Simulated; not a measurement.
# Ag2As4Ce2, PBE: a self-consistent calculation at fixed positions

Program: an electronic-structure code (development build), plane waves with its own PAW datasets. The cell is a slab in vacuum. It was generated, and needn't be a real material.

## Input

Lengths are in Å, energies in eV and positions fractional. Keys for the starting density, mixing and convergence are left out.

```yaml
crystal:
  lattice:
    - [10.612681, 0.0, 0.0]
    - [-0.021048, -4.110849, 0.0]
    - [0.0, 0.0, 19.12664414]
  atoms:
    - { symbol: Ag, position: [0.998203, 0.259573, 0.44581049] }
    - { symbol: Ag, position: [0.9958, 0.750095, 0.55559376] }
    - { symbol: As, position: [0.172691, 0.249943, 0.55308882] }
    - { symbol: As, position: [0.827097, 0.75187, 0.44804972] }
    - { symbol: Ce, position: [0.725492, 0.246641, 0.55170002] }
    - { symbol: Ce, position: [0.269885, 0.75785, 0.44440624] }
    - { symbol: As, position: [0.499317, 0.254708, 0.4457039] }
    - { symbol: As, position: [0.500117, 0.753839, 0.55347735] }
kpoints:
  mp_grid: { grid: [2, 5, 1], shift: [0.0, 0.5, 0.0] }
magnetization:
  spin_polarized: false
scf:
  occupations: { method: fermi_dirac }
  lower_state_search: "off"
hamiltonian:
  pseudopotentials: { kind: paw }
  xc: pbe
efield:
  axis: 3
  dipole_correction: true
basis:
  ecutwfc: 420
```

## Result

- Free energy: -47756.8287 eV per cell, -5969.6036 eV per atom (its zero depends on the PAW datasets)
- Energy extrapolated to zero smearing: -47756.5239 eV per cell
- Valence electrons: 122
- k-points at the start of the run: 6
- Spin: not polarised

Electrons near each atom are the smooth valence density's integral over a sphere (radii in Å: Ag 1.40, As 1.40, Ce 1.40). The spheres may overlap, only waves up to 11 Å⁻¹ are summed, and the values aren't ionic charges.

| Atom | Electrons |
|---|---|
| Ag 1 | 18.01 |
| Ag 2 | 18.00 |
| As 3 | 13.86 |
| As 4 | 13.91 |
| Ce 5 | 9.28 |
| Ce 6 | 9.26 |
| As 7 | 13.78 |
| As 8 | 13.78 |

Long-wave Fourier components of the smooth valence density, as its integral over the cell times exp(-iG·r), in electrons:

| h k l | d, Å | Re | Im |
|---|---|---|---|
| 0 0 1 | 19.127 | -113 | -0.08 |
| 1 0 0 | 10.613 | 18.2 | 0.61 |
| 0 0 2 | 9.563 | 90.0 | 0.12 |
| 1 0 1 | 9.280 | -15.5 | -0.47 |
| 1 0 -1 | 9.280 | -18.4 | -0.88 |
| 1 0 2 | 7.104 | 10.4 | 0.54 |
| 1 0 -2 | 7.104 | 16.6 | 1.15 |
| 0 0 3 | 6.375 | -57.1 | -0.09 |
| 1 0 3 | 5.465 | -3.82 | -0.77 |
| 1 0 -3 | 5.465 | -13.4 | -1.26 |
| 2 0 0 | 5.306 | 28.1 | 0.85 |
| 2 0 1 | 5.113 | -18.0 | -0.55 |
| 2 0 -1 | 5.113 | -34.5 | -1.05 |
| 0 0 4 | 4.782 | 21.6 | 0.04 |

This state isn't known to be the ground state.
